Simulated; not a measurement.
# MgCl2O2H4, a composed functional: a self-consistent calculation at fixed positions

Program: an electronic-structure code (development build), plane waves with its own PAW datasets. The cell is strained, with displaced atoms. It was generated, and needn't be a real material.

## Input

Lengths are in Å, energies in eV and positions fractional. Keys for the starting density, mixing and convergence are left out.

```yaml
crystal:
  lattice:
    - [3.567656, 4.243809, -0.053208]
    - [3.645356, -4.310958, -0.039689]
    - [0.600059, 0.000535, -3.422623]
  atoms:
    - { symbol: Mg, position: [0.998586, 0.000356, 0.99766] }
    - { symbol: Cl, position: [0.253881, 0.245636, 0.440913] }
    - { symbol: Cl, position: [0.749552, 0.757218, 0.570798] }
    - { symbol: O, position: [0.243655, 0.769638, 0.996284] }
    - { symbol: O, position: [0.76072, 0.243148, 0.981634] }
    - { symbol: H, position: [0.391527, 0.77063, 0.863808] }
    - { symbol: H, position: [0.227276, 0.607476, 0.158789] }
    - { symbol: H, position: [0.60874, 0.238557, 0.143257] }
    - { symbol: H, position: [0.780679, 0.384602, 0.853322] }
kpoints:
  mp_grid: { grid: [4, 3, 5], shift: [0.5, 0.0, 0.5] }
magnetization:
  spin_polarized: false
scf:
  occupations: { method: fermi_dirac }
  lower_state_search: "off"
hamiltonian:
  pseudopotentials: { kind: paw }
  xc: { exchange: rpw86, correlation: lda }
basis:
  ecutwfc: 420
```

## Result

- Free energy: -5407.5416 eV per cell, -600.8380 eV per atom (its zero depends on the PAW datasets)
- Energy extrapolated to zero smearing: -5407.5416 eV per cell
- Valence electrons: 40
- k-points at the start of the run: 30
- Spin: not polarised

Electrons near each atom are the smooth valence density's integral over a sphere (radii in Å: Mg 1.40, Cl 1.28, O 0.95, H 0.66). The spheres may overlap, only waves up to 11 Å⁻¹ are summed, and the values aren't ionic charges.

| Atom | Electrons |
|---|---|
| Mg 1 | 9.29 |
| Cl 2 | 6.33 |
| Cl 3 | 6.34 |
| O 4 | 6.10 |
| O 5 | 6.18 |
| H 6 | 1.29 |
| H 7 | 0.97 |
| H 8 | 1.11 |
| H 9 | 1.43 |

Long-wave Fourier components of the smooth valence density, as its integral over the cell times exp(-iG·r), in electrons:

| h k l | d, Å | Re | Im |
|---|---|---|---|
| 0 1 0 | 5.508 | 8.97 | -0.09 |
| 1 0 0 | 5.408 | 8.10 | 0.07 |
| 1 -1 0 | 4.277 | 5.68 | -0.18 |
| 1 1 0 | 3.544 | 9.96 | -0.33 |
| 0 0 1 | 3.415 | 10.8 | 1.05 |
| 0 1 1 | 3.106 | 4.50 | 0.28 |
| 1 0 1 | 3.095 | 3.61 | 0.36 |
| 0 2 0 | 2.754 | -8.74 | 0.84 |
| 0 1 -1 | 2.734 | 9.22 | -0.17 |
| 1 1 1 | 2.724 | 22.5 | -0.12 |
| 1 0 -1 | 2.716 | 10.1 | -0.04 |
| 2 0 0 | 2.704 | -8.52 | 0.54 |
| 1 -1 1 | 2.673 | -8.06 | -0.43 |
| 1 -1 -1 | 2.664 | -7.68 | 0.16 |

This state isn't known to be the ground state.
